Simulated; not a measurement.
# Te2CoLu7, PBE: a self-consistent calculation at fixed positions

Program: an electronic-structure code (development build), plane waves with its own PAW datasets. The cell is a crystal's, with a point defect. It was generated, and needn't be a real material.

## Input

Lengths are in Å, energies in eV and positions fractional. Keys for the starting density, mixing and convergence are left out.

```yaml
crystal:
  lattice:
    - [-2.205927, 7.808955, 4.447555]
    - [3.899463, -0.171902, 0.067996]
    - [1.526499, 7.559305, -4.322464]
  atoms:
    - { symbol: Te, position: [0.341066, 0.352456, 0.662014] }
    - { symbol: Co, position: [0.832772, 0.086222, 0.69688] }
    - { symbol: Te, position: [0.735619, 0.226941, 0.257728] }
    - { symbol: Lu, position: [0.084507, 0.720082, 0.624251] }
    - { symbol: Lu, position: [0.379099, 0.739648, 0.91185] }
    - { symbol: Lu, position: [0.994838, 0.999294, 0.001608] }
    - { symbol: Lu, position: [0.716408, 0.573105, 0.553702] }
    - { symbol: Lu, position: [0.450823, 0.578626, 0.281354] }
    - { symbol: Lu, position: [0.681909, 0.357393, 0.945519] }
    - { symbol: Lu, position: [0.062884, 0.37147, 0.309768] }
kpoints:
  mp_grid: { grid: [3, 5, 3], shift: [0.5, 0.5, 0.5] }
magnetization:
  spin_polarized: false
scf:
  occupations: { method: fermi_dirac }
  lower_state_search: "off"
hamiltonian:
  pseudopotentials: { kind: paw }
  xc: pbe
basis:
  ecutwfc: 420
```

## Result

- Free energy: -122217.2099 eV per cell, -12221.7210 eV per atom (its zero depends on the PAW datasets)
- Energy extrapolated to zero smearing: -122217.0383 eV per cell
- Valence electrons: 224
- k-points at the start of the run: 23
- Spin: not polarised

Electrons near each atom are the smooth valence density's integral over a sphere (radii in Å: Te 1.40, Co 1.39, Lu 1.40). The spheres may overlap, only waves up to 11 Å⁻¹ are summed, and the values aren't ionic charges.

| Atom | Electrons |
|---|---|
| Te 1 | 14.33 |
| Co 2 | 16.67 |
| Te 3 | 14.32 |
| Lu 4 | 22.89 |
| Lu 5 | 22.81 |
| Lu 6 | 22.84 |
| Lu 7 | 22.92 |
| Lu 8 | 22.86 |
| Lu 9 | 23.00 |
| Lu 10 | 22.84 |

Long-wave Fourier components of the smooth valence density, as its integral over the cell times exp(-iG·r), in electrons:

| h k l | d, Å | Re | Im |
|---|---|---|---|
| 1 0 0 | 7.717 | 10.2 | 17.2 |
| 1 0 1 | 7.661 | -13.5 | 3.88 |
| 0 0 1 | 7.589 | -0.19 | 12.6 |
| 2 0 1 | 4.459 | 0.59 | -14.7 |
| 1 0 -1 | 4.416 | -7.72 | -4.71 |
| 1 0 2 | 4.385 | 14.8 | -8.97 |
| 2 0 0 | 3.858 | 5.95 | -1.09 |
| 1 -1 0 | 3.849 | 3.62 | 15.9 |
| 2 0 2 | 3.830 | -17.5 | -3.32 |
| 0 0 2 | 3.794 | -0.90 | 0.60 |
| 0 1 1 | 3.690 | 11.5 | 11.3 |
| 0 1 0 | 3.607 | -37.4 | -0.11 |
| 1 -1 -1 | 3.509 | -35.7 | 8.11 |
| 1 -1 1 | 3.361 | 21.9 | 5.38 |

This state isn't known to be the ground state.
